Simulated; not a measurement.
# O3VCr, HSE06: a self-consistent calculation at fixed positions

Program: an electronic-structure code (development build), plane waves with its own PAW datasets. The cell is a known structure type with other elements put in, at an estimated volume, with no exact symmetry. It was generated, and needn't be a real material.

## Input

Lengths are in Å, energies in eV and positions fractional. Keys for the starting density, mixing and convergence are left out.

```yaml
crystal:
  lattice:
    - [4.997907, 0.0, 0.0]
    - [2.390068, 4.885216, 0.0]
    - [-2.422403, 1.154383, 4.157617]
  atoms:
    - { symbol: O, position: [0.3546, 0.2248, 0.9717], spin: 0.0 }
    - { symbol: V, position: [0.2087, 0.9368, 0.852], spin: 2.0 }
    - { symbol: O, position: [0.0112, 0.7636, 0.5628], spin: 0.0 }
    - { symbol: O, position: [0.2734, 0.7679, 0.2073], spin: 0.0 }
    - { symbol: Cr, position: [0.2214, 0.429, 0.3612], spin: -3.0 }
kpoints:
  mp_grid: { grid: [5, 4, 4], shift: [0, 0, 0] }
magnetization:
  spin_polarized: true
scf:
  occupations: { method: fermi_dirac }
hamiltonian:
  pseudopotentials: { kind: paw }
  xc: hse06
basis:
  ecutwfc: 420
```

## Result

- Free energy: -7986.9059 eV per cell, -1597.3812 eV per atom (its zero depends on the PAW datasets)
- Energy extrapolated to zero smearing: -7986.9059 eV per cell
- Valence electrons: 45
- k-points at the start of the run: 42
- Spin: collinear
- Total spin moment of the cell: about -3.0 μB

Electrons near each atom are the smooth valence density's integral over a sphere (radii in Å: O 0.95, V 1.40, Cr 1.40). The spheres may overlap, only waves up to 11 Å⁻¹ are summed, and the values aren't ionic charges. The spin moments are the program's own, from other spheres that don't overlap.

| Atom | Electrons | Spin moment, μB |
|---|---|---|
| O 1 | 5.51 | -0.06 |
| V 2 | 12.67 | 0.77 |
| O 3 | 5.60 | -0.08 |
| O 4 | 5.60 | -0.07 |
| Cr 5 | 12.58 | -3.31 |

Long-wave Fourier components of the smooth valence density, as its integral over the cell times exp(-iG·r), in electrons:

| h k l | d, Å | Re | Im |
|---|---|---|---|
| 0 1 0 | 4.707 | 1.13 | 4.66 |
| 0 0 1 | 4.158 | 0.68 | -2.66 |
| 1 0 -1 | 4.118 | -3.23 | -6.78 |
| 1 1 0 | 4.117 | 0.86 | 7.66 |
| 1 0 0 | 3.772 | 5.49 | -28.7 |
| 1 1 -1 | 3.651 | -5.17 | -16.1 |
| 0 1 1 | 3.636 | 9.14 | 10.1 |
| 0 1 -1 | 2.770 | 12.0 | -14.3 |
| 1 -1 -1 | 2.740 | -15.3 | -11.1 |
| 1 2 0 | 2.692 | 13.0 | 0.99 |
| 1 1 1 | 2.510 | 9.60 | -6.52 |
| 2 1 -1 | 2.498 | -8.07 | -4.69 |
| 1 0 -2 | 2.474 | -13.2 | 3.64 |
| 1 -1 0 | 2.412 | 0.02 | -5.39 |

This state isn't known to be the ground state. A hybrid can settle in a wrong state on a partly filled d or f shell, so these values are doubtful.
